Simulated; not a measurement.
# AgCd2Au, PBEsol: a self-consistent calculation at fixed positions

Program: an electronic-structure code (development build), plane waves with its own PAW datasets. The cell is a slab in vacuum. It was generated, and needn't be a real material.

## Input

Lengths are in Å, energies in eV and positions fractional. Keys for the starting density, mixing and convergence are left out.

```yaml
crystal:
  lattice:
    - [4.774167, 0.0, 0.0]
    - [2.383043, 4.132946, 0.0]
    - [0.0, 0.0, 19.93767203]
  atoms:
    - { symbol: Ag, position: [0.127561, 0.115718, 0.4729809] }
    - { symbol: Cd, position: [0.490072, 0.440753, 0.52959286] }
    - { symbol: Cd, position: [0.769297, 0.796179, 0.42632861] }
    - { symbol: Au, position: [0.799692, 0.789886, 0.57367139] }
kpoints:
  mp_grid: { grid: [4, 4, 1], shift: [0.5, 0.0, 0.0] }
magnetization:
  spin_polarized: false
scf:
  occupations: { method: gaussian, width: 0.1329 }
  lower_state_search: "off"
hamiltonian:
  pseudopotentials: { kind: paw }
  xc: pbesol
efield:
  axis: 3
  dipole_correction: true
basis:
  ecutwfc: 420
```

## Result

- Free energy: -36895.3055 eV per cell, -9223.8264 eV per atom (its zero depends on the PAW datasets)
- Energy extrapolated to zero smearing: -36895.2961 eV per cell
- Valence electrons: 78
- k-points at the start of the run: 8
- Spin: not polarised

Electrons near each atom are the smooth valence density's integral over a sphere (radii in Å: Ag 1.40, Cd 1.40, Au 1.40). The spheres may overlap, only waves up to 11 Å⁻¹ are summed, and the values aren't ionic charges.

| Atom | Electrons |
|---|---|
| Ag 1 | 17.95 |
| Cd 2 | 18.65 |
| Cd 3 | 18.65 |
| Au 4 | 17.71 |

Long-wave Fourier components of the smooth valence density, as the integral over the cell of the density times exp(-iG·r), in electrons:

| h k l | d, Å | Re | Im |
|---|---|---|---|
| 0 0 1 | 19.938 | -72.5 | 0.05 |
| 0 0 2 | 9.969 | 57.4 | -0.07 |
| 0 0 3 | 6.646 | -36.9 | 0.08 |
| 0 0 4 | 4.984 | 16.0 | -0.15 |
| 1 0 0 | 4.136 | 1.05 | 17.8 |
| 0 1 0 | 4.133 | 4.68 | 13.5 |
| 1 1 0 | 4.132 | -11.9 | 5.71 |
| 1 0 1 | 4.050 | -1.26 | -18.3 |
| 1 0 -1 | 4.050 | 0.29 | -11.2 |
| 0 1 1 | 4.047 | -3.97 | -15.6 |
| 0 1 -1 | 4.047 | -3.76 | -5.58 |
| 1 1 1 | 4.046 | 4.84 | -0.75 |
| 1 1 -1 | 4.046 | 13.6 | -7.82 |
| 0 0 5 | 3.987 | 1.06 | 0.39 |

This state isn't known to be the ground state.
